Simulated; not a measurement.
# CoCe3C4, PBE: a self-consistent calculation at fixed positions

Program: an electronic-structure code (development build), plane waves with its own PAW datasets. The cell is a known structure type with other elements put in, then strained and with its atoms displaced. It was generated, and needn't be a real material.

## Input

Lengths are in Å, energies in eV and positions fractional. Keys for the starting density, mixing and convergence are left out.

```yaml
crystal:
  lattice:
    - [0.09413, 4.88728, -0.061061]
    - [3.706822, 0.072371, -0.02399]
    - [1.943543, 2.564105, -6.618574]
  atoms:
    - { symbol: Co, position: [0.9804, 0.501095, 0.001096] }
    - { symbol: Ce, position: [0.480706, 0.010877, 0.010509] }
    - { symbol: Ce, position: [0.831686, 0.83696, 0.37701] }
    - { symbol: Ce, position: [0.214073, 0.199742, 0.609237] }
    - { symbol: C, position: [0.46043, 0.606835, 0.763724] }
    - { symbol: C, position: [0.791149, 0.646213, 0.767] }
    - { symbol: C, position: [0.566497, 0.367545, 0.247679] }
    - { symbol: C, position: [0.230854, 0.393256, 0.235689] }
kpoints:
  mp_grid: { grid: [4, 5, 3], shift: [0.0, 0.5, 0.0] }
magnetization:
  spin_polarized: false
scf:
  occupations: { method: fermi_dirac }
  lower_state_search: "off"
hamiltonian:
  pseudopotentials: { kind: paw }
  xc: pbe
basis:
  ecutwfc: 420
```

## Result

- Free energy: -25856.5957 eV per cell, -3232.0745 eV per atom (its zero depends on the PAW datasets)
- Energy extrapolated to zero smearing: -25856.4173 eV per cell
- Valence electrons: 69
- k-points at the start of the run: 31
- Spin: not polarised

Electrons near each atom are the smooth valence density's integral over a sphere (radii in Å: Co 1.39, Ce 1.40, C 1.06). The spheres may overlap, only waves up to 11 Å⁻¹ are summed, and the values aren't ionic charges.

| Atom | Electrons |
|---|---|
| Co 1 | 16.69 |
| Ce 2 | 9.59 |
| Ce 3 | 9.50 |
| Ce 4 | 9.46 |
| C 5 | 3.77 |
| C 6 | 3.75 |
| C 7 | 3.79 |
| C 8 | 3.81 |

Long-wave Fourier components of the smooth valence density, as its integral over the cell times exp(-iG·r), in electrons:

| h k l | d, Å | Re | Im |
|---|---|---|---|
| 0 0 1 | 6.574 | 12.2 | -1.40 |
| 1 0 1 | 4.615 | 8.05 | 1.01 |
| 1 0 0 | 4.541 | 7.69 | 0.51 |
| 0 1 1 | 3.577 | -12.5 | -0.49 |
| 0 1 0 | 3.554 | -10.6 | -0.75 |
| 1 0 2 | 3.303 | 1.34 | 1.44 |
| 0 0 2 | 3.287 | 9.33 | -0.31 |
| 1 0 -1 | 3.222 | 2.04 | 2.23 |
| 1 1 1 | 3.008 | -3.92 | -3.77 |
| 1 -1 0 | 2.898 | -3.26 | -2.83 |
| 0 1 2 | 2.846 | -9.84 | -0.67 |
| 0 1 -1 | 2.812 | -9.76 | 1.15 |
| 1 1 2 | 2.762 | -21.8 | -0.47 |
| 1 1 0 | 2.709 | -20.3 | 0.48 |

This state isn't known to be the ground state.
